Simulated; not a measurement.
# Ge2Mn2Ca2, PBE: a self-consistent calculation at fixed positions

Program: an electronic-structure code (development build), plane waves with its own PAW datasets. The cell is a known structure type with other elements put in, at an estimated volume. It was generated, and needn't be a real material.

## Input

Lengths are in Å, energies in eV and positions fractional. Keys for the starting density, mixing and convergence are left out.

```yaml
crystal:
  lattice:
    - [4.257004, 0.0, 0.0]
    - [0.0, 4.257004, 0.0]
    - [0.0, 0.0, 7.119342]
  atoms:
    - { symbol: Ge, position: [0.25, 0.25, 0.7285] }
    - { symbol: Ge, position: [0.75, 0.75, 0.2715] }
    - { symbol: Mn, position: [0.75, 0.25, 0.5] }
    - { symbol: Mn, position: [0.25, 0.75, 0.5] }
    - { symbol: Ca, position: [0.25, 0.25, 0.1678] }
    - { symbol: Ca, position: [0.75, 0.75, 0.8322] }
kpoints:
  mp_grid: { grid: [4, 4, 3], shift: [0.5, 0.5, 0.5] }
magnetization:
  spin_polarized: false
scf:
  occupations: { method: fermi_dirac }
  lower_state_search: "off"
hamiltonian:
  pseudopotentials: { kind: paw }
  xc: pbe
basis:
  ecutwfc: 420
```

## Result

- Free energy: -20021.6378 eV per cell, -3336.9396 eV per atom (its zero depends on the PAW datasets)
- Energy extrapolated to zero smearing: -20021.4645 eV per cell
- Valence electrons: 78
- k-points at the start of the run: 6
- Spin: not polarised

Electrons near each atom are the smooth valence density's integral over a sphere (radii in Å: Ge 1.40, Mn 1.40, Ca 1.40). The spheres may overlap, only waves up to 11 Å⁻¹ are summed, and the values aren't ionic charges.

| Atom | Electrons |
|---|---|
| Ge 1 | 13.00 |
| Ge 2 | 13.00 |
| Mn 3 | 14.27 |
| Mn 4 | 14.27 |
| Ca 5 | 8.50 |
| Ca 6 | 8.50 |

Long-wave Fourier components of the smooth valence density, as its integral over the cell times exp(-iG·r), in electrons:

| h k l | d, Å | Re | Im |
|---|---|---|---|
| 0 0 1 | 7.119 | -22.8 | 0.00 |
| 0 1 1 | 3.654 | 9.99 | 0.00 |
| 0 1 -1 | 3.654 | -9.99 | 0.00 |
| 1 0 1 | 3.654 | 9.99 | 0.00 |
| 1 0 -1 | 3.654 | -9.99 | 0.00 |
| 0 0 2 | 3.560 | -4.33 | 0.00 |
| 1 1 0 | 3.010 | -9.89 | 0.00 |
| 1 -1 0 | 3.010 | 9.89 | 0.00 |
| 1 1 1 | 2.772 | -22.5 | 0.00 |
| 1 1 -1 | 2.772 | -22.5 | 0.00 |
| 1 -1 1 | 2.772 | 22.5 | 0.00 |
| 1 -1 -1 | 2.772 | 22.5 | 0.00 |
| 0 1 2 | 2.731 | -13.6 | 0.00 |
| 0 1 -2 | 2.731 | 13.6 | 0.00 |

This state isn't known to be the ground state.
